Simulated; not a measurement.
# Hg2In4S8Se, r2SCAN: a self-consistent calculation at fixed positions

Program: an electronic-structure code (development build), plane waves with its own PAW datasets. The cell is a crystal's, with a point defect. It was generated, and needn't be a real material.

## Input

Lengths are in Å, energies in eV and positions fractional. Keys for the starting density, mixing and convergence are left out.

```yaml
crystal:
  lattice:
    - [-0.071723, 5.509882, 5.532714]
    - [5.470813, -0.036992, 5.497983]
    - [5.477338, 5.481677, -0.043518]
  atoms:
    - { symbol: Hg, position: [0.999544, 0.004121, 0.998193] }
    - { symbol: Hg, position: [0.25749, 0.247639, 0.249445] }
    - { symbol: In, position: [0.622233, 0.627761, 0.61952] }
    - { symbol: In, position: [0.11518, 0.629677, 0.630808] }
    - { symbol: In, position: [0.626139, 0.624908, 0.125821] }
    - { symbol: In, position: [0.629308, 0.128157, 0.624568] }
    - { symbol: S, position: [0.385112, 0.389326, 0.393908] }
    - { symbol: S, position: [0.407494, 0.868446, 0.859955] }
    - { symbol: S, position: [0.392037, 0.389707, 0.831056] }
    - { symbol: S, position: [0.867316, 0.412887, 0.862472] }
    - { symbol: S, position: [0.82839, 0.396462, 0.383421] }
    - { symbol: S, position: [0.865052, 0.859794, 0.857108] }
    - { symbol: S, position: [0.384095, 0.834737, 0.392609] }
    - { symbol: S, position: [0.859594, 0.864293, 0.412475] }
    - { symbol: Se, position: [0.098904, 0.312668, 0.992805] }
kpoints:
  mp_grid: { grid: [3, 3, 3], shift: [0.0, 0.5, 0.0] }
magnetization:
  spin_polarized: false
scf:
  occupations: { method: fermi_dirac }
  lower_state_search: "off"
hamiltonian:
  pseudopotentials: { kind: paw }
  xc: r2scan
total_charge: -1
basis:
  ecutwfc: 500
```

## Result

- Free energy: -62821.8630 eV per cell, -4188.1242 eV per atom (its zero depends on the PAW datasets)
- Energy extrapolated to zero smearing: -62821.8070 eV per cell
- Valence electrons: 157
- k-points at the start of the run: 14
- Spin: not polarised

Electrons near each atom are the smooth valence density's integral over a sphere (radii in Å: Hg 1.40, In 1.40, S 1.32, Se 1.40). The spheres may overlap, only waves up to 11 Å⁻¹ are summed, and the values aren't ionic charges.

| Atom | Electrons |
|---|---|
| Hg 1 | 18.60 |
| Hg 2 | 18.65 |
| In 3 | 11.50 |
| In 4 | 11.51 |
| In 5 | 11.43 |
| In 6 | 11.44 |
| S 7 | 5.36 |
| S 8 | 5.35 |
| S 9 | 5.56 |
| S 10 | 5.66 |
| S 11 | 5.42 |
| S 12 | 5.40 |
| S 13 | 5.39 |
| S 14 | 5.37 |
| Se 15 | 15.64 |

Long-wave Fourier components of the smooth valence density, as its integral over the cell times exp(-iG·r), in electrons:

| h k l | d, Å | Re | Im |
|---|---|---|---|
| 1 0 0 | 6.426 | 10.1 | -6.51 |
| 0 0 1 | 6.382 | 12.6 | 2.56 |
| 0 1 0 | 6.373 | -6.63 | -11.9 |
| 1 1 1 | 6.316 | -13.9 | -9.35 |
| 1 1 0 | 5.537 | -11.7 | -7.33 |
| 1 0 1 | 5.514 | 12.9 | -6.76 |
| 0 1 1 | 5.509 | -4.83 | -13.8 |
| 1 0 -1 | 3.933 | 40.7 | -9.80 |
| 1 -1 0 | 3.921 | 33.5 | 10.6 |
| 0 1 -1 | 3.910 | 25.4 | -12.3 |
| 2 1 1 | 3.904 | 17.9 | -3.36 |
| 1 2 1 | 3.878 | 28.1 | 11.1 |
| 1 1 2 | 3.874 | 20.7 | -9.11 |
| 2 1 0 | 3.351 | 12.3 | 25.7 |

This state isn't known to be the ground state.
